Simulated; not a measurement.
# Sr2Ge2O6, r2SCAN: a self-consistent calculation at fixed positions

Program: an electronic-structure code (development build), plane waves with its own PAW datasets. The cell is strained, with displaced atoms. It was generated, and needn't be a real material.

## Input

Lengths are in Å, energies in eV and positions fractional. Keys for the starting density, mixing and convergence are left out.

```yaml
crystal:
  lattice:
    - [3.801163, -0.115788, -3.790128]
    - [-0.00827, 3.975007, 0.107518]
    - [3.743111, 0.099248, 3.732075]
  atoms:
    - { symbol: Sr, position: [0.977705, 0.962476, 0.023918] }
    - { symbol: Sr, position: [0.500868, 0.017831, 0.525584] }
    - { symbol: Ge, position: [0.995417, 0.493297, 0.499253] }
    - { symbol: Ge, position: [0.491439, 0.518135, 0.003234] }
    - { symbol: O, position: [0.242977, 0.505648, 0.743267] }
    - { symbol: O, position: [0.744258, 0.506921, 0.261645] }
    - { symbol: O, position: [0.021274, 0.019092, 0.491377] }
    - { symbol: O, position: [0.497785, 0.037616, 0.961512] }
    - { symbol: O, position: [0.237415, 0.487399, 0.220567] }
    - { symbol: O, position: [0.734077, 0.503228, 0.758037] }
kpoints:
  mp_grid: { grid: [4, 5, 4], shift: [0.0, 0.0, 0.5] }
magnetization:
  spin_polarized: false
scf:
  occupations: { method: gaussian, width: 0.0361 }
  lower_state_search: "off"
hamiltonian:
  pseudopotentials: { kind: paw }
  xc: r2scan
basis:
  ecutwfc: 500
```

## Result

- Free energy: -19135.1115 eV per cell, -1913.5112 eV per atom (its zero depends on the PAW datasets)
- Energy extrapolated to zero smearing: -19135.1115 eV per cell
- Valence electrons: 84
- k-points at the start of the run: 40
- Spin: not polarised

Electrons near each atom are the smooth valence density's integral over a sphere (radii in Å: Sr 1.40, Ge 1.40, O 0.95). The spheres may overlap, only waves up to 11 Å⁻¹ are summed, and the values aren't ionic charges.

| Atom | Electrons |
|---|---|
| Sr 1 | 8.11 |
| Sr 2 | 8.15 |
| Ge 3 | 14.13 |
| Ge 4 | 14.41 |
| O 5 | 5.82 |
| O 6 | 5.83 |
| O 7 | 5.78 |
| O 8 | 5.79 |
| O 9 | 5.85 |
| O 10 | 5.82 |

Long-wave Fourier components of the smooth valence density, as the integral over the cell of the density times exp(-iG·r), in electrons:

| h k l | d, Å | Re | Im |
|---|---|---|---|
| 1 0 0 | 5.364 | -0.19 | -0.08 |
| 0 0 1 | 5.283 | 0.53 | 0.96 |
| 0 1 0 | 3.970 | -19.8 | -0.22 |
| 1 0 1 | 3.772 | -19.2 | -3.96 |
| 1 0 -1 | 3.756 | -19.5 | 3.33 |
| 1 -1 0 | 3.258 | 0.59 | -0.48 |
| 0 1 1 | 3.231 | -0.75 | 3.73 |
| 1 1 0 | 3.129 | -0.80 | 0.93 |
| 0 1 -1 | 3.120 | -0.89 | 1.55 |
| 1 -1 -1 | 2.808 | 17.7 | 4.06 |
| 1 -1 1 | 2.740 | 17.9 | -1.67 |
| 1 1 1 | 2.730 | 17.1 | 2.18 |
| 2 0 0 | 2.682 | 17.1 | -0.64 |
| 1 1 -1 | 2.656 | 17.3 | 5.26 |

This state isn't known to be the ground state.
